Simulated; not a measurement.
# S4Na2Cr2, r2SCAN +U: a self-consistent calculation at fixed positions

Program: an electronic-structure code (development build), plane waves with its own PAW datasets. The cell matches entry 1539842 of the Crystallography Open Database, at 1.028 times its volume per atom.

## Input

Lengths are in Å, energies in eV and positions fractional. Keys for the starting density, mixing and convergence are left out.

```yaml
crystal:
  lattice:
    - [1.7710242, 1.02250158, 6.58289192]
    - [-3.54204841, 2.04500316, 13.16578384]
    - [0.0, -2.04500316, 6.58289192]
  atoms:
    - { symbol: S, position: [0.264, 0.132, 0.264] }
    - { symbol: S, position: [0.264, 0.632, 0.264] }
    - { symbol: S, position: [0.736, 0.368, 0.736] }
    - { symbol: S, position: [0.736, 0.868, 0.736] }
    - { symbol: Na, position: [0.5, 0.25, 0.5] }
    - { symbol: Na, position: [0.5, 0.75, 0.5] }
    - { symbol: Cr, position: [0.0, 0.0, 0.0] }
    - { symbol: Cr, position: [0.0, 0.5, 0.0] }
kpoints:
  mp_grid: { grid: [6, 3, 6], shift: [0.0, 0.0, 0.0] }
magnetization:
  spin_polarized: true
scf:
  occupations: { method: fermi_dirac }
hamiltonian:
  pseudopotentials: { kind: paw }
  xc: r2scan
  hubbard:
    projectors: all-electron-ortho-atomic
    sites: [{ species: Cr, l: d, u_eff: 1.04 }]
basis:
  ecutwfc: 500
```

## Result

- Free energy: -13374.8021 eV per cell, -1671.8503 eV per atom (its zero depends on the PAW datasets)
- Energy extrapolated to zero smearing: -13374.8020 eV per cell
- Valence electrons: 70
- k-points at the start of the run: 34
- Spin: collinear
- Total spin moment of the cell: about 6.0 μB

Electrons near each atom are the smooth valence density's integral over a sphere (radii in Å: S 1.32, Na 1.40, Cr 1.40). The spheres may overlap, only waves up to 11 Å⁻¹ are summed, and the values aren't ionic charges. The spin moments are the program's own, from other spheres that don't overlap.

| Atom | Electrons | Spin moment, μB |
|---|---|---|
| S 1 | 5.45 | -0.09 |
| S 2 | 5.45 | -0.09 |
| S 3 | 5.45 | -0.09 |
| S 4 | 5.45 | -0.09 |
| Na 5 | 8.33 | 0.00 |
| Na 6 | 8.33 | 0.00 |
| Cr 7 | 13.20 | 2.90 |
| Cr 8 | 13.20 | 2.90 |

Long-wave Fourier components of the smooth valence density, as its integral over the cell times exp(-iG·r), in electrons:

| h k l | d, Å | Re | Im |
|---|---|---|---|
| 1 2 1 | 6.583 | 14.1 | 0.00 |
| 2 4 2 | 3.291 | 22.7 | 0.00 |
| 0 0 1 | 3.031 | 4.43 | 0.00 |
| 1 0 0 | 3.031 | 4.43 | 0.00 |
| 0 2 0 | 3.031 | 4.43 | 0.00 |
| 1 2 0 | 2.929 | 21.4 | 0.00 |
| 0 2 1 | 2.929 | 21.4 | 0.00 |
| 1 0 1 | 2.929 | 21.4 | 0.00 |
| 1 2 2 | 2.606 | 36.8 | 0.00 |
| 2 2 1 | 2.606 | 36.8 | 0.00 |
| 1 4 1 | 2.606 | 36.8 | 0.00 |
| 2 4 1 | 2.423 | 1.04 | 0.00 |
| 1 4 2 | 2.423 | 1.04 | 0.00 |
| 2 2 2 | 2.423 | 1.04 | 0.00 |

This state isn't known to be the ground state.
